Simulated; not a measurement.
# GeMn, r2SCAN with spin-orbit coupling: a self-consistent calculation at fixed positions

Program: an electronic-structure code (development build), plane waves with its own PAW datasets. The cell is a known structure type with other elements put in, at an estimated volume. It was generated, and needn't be a real material.

## Input

Lengths are in Å, energies in eV and positions fractional. Keys for the starting density, mixing and convergence are left out.

```yaml
crystal:
  lattice:
    - [0.0, 2.556528, 2.556528]
    - [2.556528, 0.0, 2.556528]
    - [2.556528, 2.556528, 0.0]
  atoms:
    - { symbol: Ge, position: [0.5, 0.5, 0.5] }
    - { symbol: Mn, position: [0.0, 0.0, 0.0] }
kpoints:
  mp_grid: { grid: [6, 6, 6], shift: [0.0, 0.0, 0.0] }
magnetization:
  noncollinear: true
  spin_orbit: true
scf:
  occupations: { method: fermi_dirac }
hamiltonian:
  pseudopotentials: { kind: paw_fr }
  xc: r2scan
basis:
  ecutwfc: 500
```

## Result

- Free energy: -8201.0316 eV per cell, -4100.5158 eV per atom (its zero depends on the PAW datasets)
- Energy extrapolated to zero smearing: -8200.9490 eV per cell
- Valence electrons: 29
- k-points at the start of the run: 16
- Spin: spinor wavefunctions, with every site's spin moment under 0.01 μB

Electrons near each atom are the smooth valence density's integral over a sphere (radii in Å: Ge 1.40, Mn 1.40). The spheres may overlap, only waves up to 11 Å⁻¹ are summed, and the values aren't ionic charges.

| Atom | Electrons |
|---|---|
| Ge 1 | 13.05 |
| Mn 2 | 14.47 |

Long-wave Fourier components of the smooth valence density, as its integral over the cell times exp(-iG·r), in electrons:

| h k l | d, Å | Re | Im |
|---|---|---|---|
| 0 0 1 | 2.952 | 0.72 | 0.00 |
| 0 1 0 | 2.952 | 0.72 | 0.00 |
| 1 0 0 | 2.952 | 0.72 | 0.00 |
| 1 1 1 | 2.952 | 0.72 | 0.00 |
| 0 1 1 | 2.557 | 18.0 | 0.00 |
| 1 0 1 | 2.557 | 18.0 | 0.00 |
| 1 1 0 | 2.557 | 18.0 | 0.00 |
| 1 2 1 | 1.808 | 13.4 | 0.00 |
| 2 1 1 | 1.808 | 13.4 | 0.00 |
| 0 1 -1 | 1.808 | 13.4 | 0.00 |
| 1 0 -1 | 1.808 | 13.4 | 0.00 |
| 1 1 2 | 1.808 | 13.4 | 0.00 |
| 1 -1 0 | 1.808 | 13.4 | 0.00 |
| 0 1 2 | 1.542 | -0.29 | 0.00 |

A later search on this cell and these settings reached a state 976 meV per atom lower, so the state above isn't the ground state.
